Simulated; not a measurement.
# Pd3Ta, PBE: a self-consistent calculation at fixed positions

Program: an electronic-structure code (development build), plane waves with its own PAW datasets. The cell is strained, with displaced atoms. It was generated, and needn't be a real material.

## Input

Lengths are in Å, energies in eV and positions fractional. Keys for the starting density, mixing and convergence are left out.

```yaml
crystal:
  lattice:
    - [0.007532, 3.868926, 0.001014]
    - [3.878584, 0.007532, -0.004353]
    - [1.947533, 1.937187, -3.976056]
  atoms:
    - { symbol: Pd, position: [0.766057, 0.249153, 0.514035], spin: 1, spin_axis: [1.0, 0.0, 0.0] }
    - { symbol: Pd, position: [0.230152, 0.783576, 0.511282], spin: 1, spin_axis: [1.0, 0.0, 0.0] }
    - { symbol: Ta, position: [0.974205, 0.014107, 0.01131] }
    - { symbol: Pd, position: [0.515404, 0.495518, 0.96548], spin: 1, spin_axis: [1.0, 0.0, 0.0] }
kpoints:
  mp_grid: { grid: [5, 5, 5], shift: [0.5, 0.5, 0.5] }
magnetization:
  noncollinear: true
  spin_orbit: false
  spin_spiral: { q: [0.166667, 0.0, 0.0] }
scf:
  occupations: { method: fermi_dirac, width: 0.0244 }
hamiltonian:
  pseudopotentials: { kind: paw }
  xc: pbe
basis:
  ecutwfc: 420
```

## Result

- Free energy: -30852.1554 eV per cell, -7713.0389 eV per atom (its zero depends on the PAW datasets)
- Energy extrapolated to zero smearing: -30852.1540 eV per cell
- Valence electrons: 67
- k-points at the start of the run: 63
- Spin: spinor wavefunctions, with every site's spin moment under 0.01 μB

Electrons near each atom are the smooth valence density's integral over a sphere (radii in Å: Pd 1.40, Ta 1.40). The spheres may overlap, only waves up to 11 Å⁻¹ are summed, and the values aren't ionic charges.

| Atom | Electrons |
|---|---|
| Pd 1 | 17.62 |
| Pd 2 | 17.61 |
| Ta 3 | 11.18 |
| Pd 4 | 17.64 |

Long-wave Fourier components of the smooth valence density, as the integral over the cell of the density times exp(-iG·r), in electrons:

| h k l | d, Å | Re | Im |
|---|---|---|---|
| 0 0 1 | 3.974 | -5.67 | 4.59 |
| 0 1 1 | 3.489 | -7.57 | -3.90 |
| 0 1 0 | 3.483 | -2.58 | -1.36 |
| 1 0 0 | 3.479 | -2.46 | 2.51 |
| 1 0 1 | 3.478 | -8.39 | -0.62 |
| 1 1 1 | 2.744 | -4.78 | 5.27 |
| 1 -1 0 | 2.734 | -4.57 | -2.30 |
| 1 1 2 | 2.260 | 29.3 | -1.49 |
| 1 1 0 | 2.257 | 30.3 | -1.85 |
| 1 -1 -1 | 2.255 | 28.9 | 1.72 |
| 1 -1 1 | 2.250 | 29.7 | 2.14 |
| 0 1 2 | 2.190 | -2.10 | -5.08 |
| 1 0 -1 | 2.187 | -5.74 | 3.36 |
| 1 0 2 | 2.186 | -1.71 | -2.97 |

This state isn't known to be the ground state.
